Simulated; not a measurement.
# LaCo5, PBE: a self-consistent calculation at fixed positions

Program: an electronic-structure code (development build), plane waves with its own PAW datasets. The cell is a known structure type with other elements put in, at an estimated volume. It was generated, and needn't be a real material.

## Input

Lengths are in Å, energies in eV and positions fractional. Keys for the starting density, mixing and convergence are left out.

```yaml
crystal:
  lattice:
    - [4.949282, 0.0, 0.0]
    - [-2.474641, 4.286206, 0.0]
    - [0.0, 0.0, 3.997727]
  atoms:
    - { symbol: La, position: [0.0, 0.0, 0.0] }
    - { symbol: Co, position: [0.3333, 0.6667, 0.0] }
    - { symbol: Co, position: [0.6666, 0.3333, 0.0] }
    - { symbol: Co, position: [0.5, 0.0, 0.5] }
    - { symbol: Co, position: [0.5, 0.5, 0.5] }
    - { symbol: Co, position: [0.0, 0.5, 0.5] }
kpoints:
  mp_grid: { grid: [4, 4, 5], shift: [0.0, 0.0, 0.0] }
magnetization:
  spin_polarized: false
scf:
  occupations: { method: fermi_dirac, width: 0.018 }
  lower_state_search: "off"
hamiltonian:
  pseudopotentials: { kind: paw }
  xc: pbe
basis:
  ecutwfc: 420
```

## Result

- Free energy: -31880.1377 eV per cell, -5313.3563 eV per atom (its zero depends on the PAW datasets)
- Energy extrapolated to zero smearing: -31880.1295 eV per cell
- Valence electrons: 96
- k-points at the start of the run: 21
- Spin: not polarised

Electrons near each atom are the smooth valence density's integral over a sphere (radii in Å: La 1.40, Co 1.39). The spheres may overlap, only waves up to 11 Å⁻¹ are summed, and the values aren't ionic charges.

| Atom | Electrons |
|---|---|
| La 1 | 8.40 |
| Co 2 | 16.92 |
| Co 3 | 16.92 |
| Co 4 | 16.90 |
| Co 5 | 16.90 |
| Co 6 | 16.90 |

Long-wave Fourier components of the smooth valence density, as its integral over the cell times exp(-iG·r), in electrons:

| h k l | d, Å | Re | Im |
|---|---|---|---|
| 0 1 0 | 4.286 | -22.6 | 0.00 |
| 1 0 0 | 4.286 | -22.6 | 0.00 |
| 1 -1 0 | 4.286 | -22.6 | 0.00 |
| 0 0 1 | 3.998 | -8.13 | 0.00 |
| 0 1 1 | 2.924 | 3.84 | 0.00 |
| 0 1 -1 | 2.924 | 3.84 | 0.00 |
| 1 0 1 | 2.924 | 3.83 | 0.00 |
| 1 0 -1 | 2.924 | 3.83 | 0.00 |
| 1 -1 1 | 2.924 | 3.83 | 0.00 |
| 1 -1 -1 | 2.924 | 3.83 | 0.00 |
| 1 1 0 | 2.475 | 13.8 | 0.01 |
| 1 -2 0 | 2.475 | 13.8 | 0.01 |
| 2 -1 0 | 2.475 | 13.8 | 0.01 |
| 0 2 0 | 2.143 | 21.9 | 0.00 |

This state isn't known to be the ground state.
